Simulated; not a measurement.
# Te7VP2K, r2SCAN: a self-consistent calculation at fixed positions

Program: an electronic-structure code (development build), plane waves with its own PAW datasets. The cell is a known structure type with other elements put in, then strained and with its atoms displaced. It was generated, and needn't be a real material.

## Input

Lengths are in Å, energies in eV and positions fractional. Keys for the starting density, mixing and convergence are left out.

```yaml
crystal:
  lattice:
    - [4.854306, 5.379521, -0.021642]
    - [4.918337, -5.436724, 0.02351]
    - [1.084015, 0.023165, -7.061467]
  atoms:
    - { symbol: Te, position: [0.677397, 0.618212, 0.282888] }
    - { symbol: Te, position: [0.377616, 0.357892, 0.681856] }
    - { symbol: Te, position: [0.028078, 0.998348, 0.010394] }
    - { symbol: Te, position: [0.847299, 0.534681, 0.828443] }
    - { symbol: Te, position: [0.47373, 0.135, 0.179846] }
    - { symbol: Te, position: [0.189025, 0.540159, 0.226298] }
    - { symbol: Te, position: [0.463603, 0.834422, 0.747519] }
    - { symbol: V, position: [0.503183, 0.484587, 0.002293] }
    - { symbol: P, position: [0.956806, 0.659546, 0.059418] }
    - { symbol: P, position: [0.319509, 0.0423, 0.898593] }
    - { symbol: K, position: [0.889063, 0.092688, 0.488932] }
kpoints:
  mp_grid: { grid: [3, 3, 3], shift: [0.0, 0.0, 0.0] }
magnetization:
  spin_polarized: false
scf:
  occupations: { method: gaussian, width: 0.0126 }
  lower_state_search: "off"
hamiltonian:
  pseudopotentials: { kind: paw }
  xc: r2scan
basis:
  ecutwfc: 500
```

## Result

- Free energy: -54940.7989 eV per cell, -4994.6181 eV per atom (its zero depends on the PAW datasets)
- Energy extrapolated to zero smearing: -54940.7982 eV per cell
- Valence electrons: 144
- k-points at the start of the run: 14
- Spin: not polarised

Electrons near each atom are the smooth valence density's integral over a sphere (radii in Å: Te 1.40, V 1.40, P 1.39, K 1.40). The spheres may overlap, only waves up to 11 Å⁻¹ are summed, and the values aren't ionic charges.

| Atom | Electrons |
|---|---|
| Te 1 | 14.18 |
| Te 2 | 14.08 |
| Te 3 | 14.41 |
| Te 4 | 14.41 |
| Te 5 | 14.13 |
| Te 6 | 14.21 |
| Te 7 | 14.27 |
| V 8 | 12.00 |
| P 9 | 5.18 |
| P 10 | 5.14 |
| K 11 | 7.78 |

Long-wave Fourier components of the smooth valence density, as its integral over the cell times exp(-iG·r), in electrons:

| h k l | d, Å | Re | Im |
|---|---|---|---|
| 0 1 0 | 7.251 | -20.0 | 3.94 |
| 1 0 0 | 7.159 | -20.8 | -4.22 |
| 0 0 1 | 7.061 | 31.3 | -1.89 |
| 1 -1 0 | 5.408 | 20.6 | -13.5 |
| 0 1 1 | 5.357 | -1.86 | 8.45 |
| 1 0 1 | 5.353 | 4.28 | -9.84 |
| 1 1 0 | 4.830 | -4.26 | -0.40 |
| 0 1 -1 | 4.806 | -1.52 | 1.05 |
| 1 0 -1 | 4.755 | 0.69 | 0.97 |
| 1 -1 1 | 4.311 | 5.27 | -21.8 |
| 1 1 1 | 4.302 | 21.9 | -3.93 |
| 1 -1 -1 | 4.276 | 6.45 | -20.4 |
| 1 1 -1 | 3.732 | -10.4 | -2.23 |
| 0 2 0 | 3.626 | 34.6 | -17.8 |

This state isn't known to be the ground state.
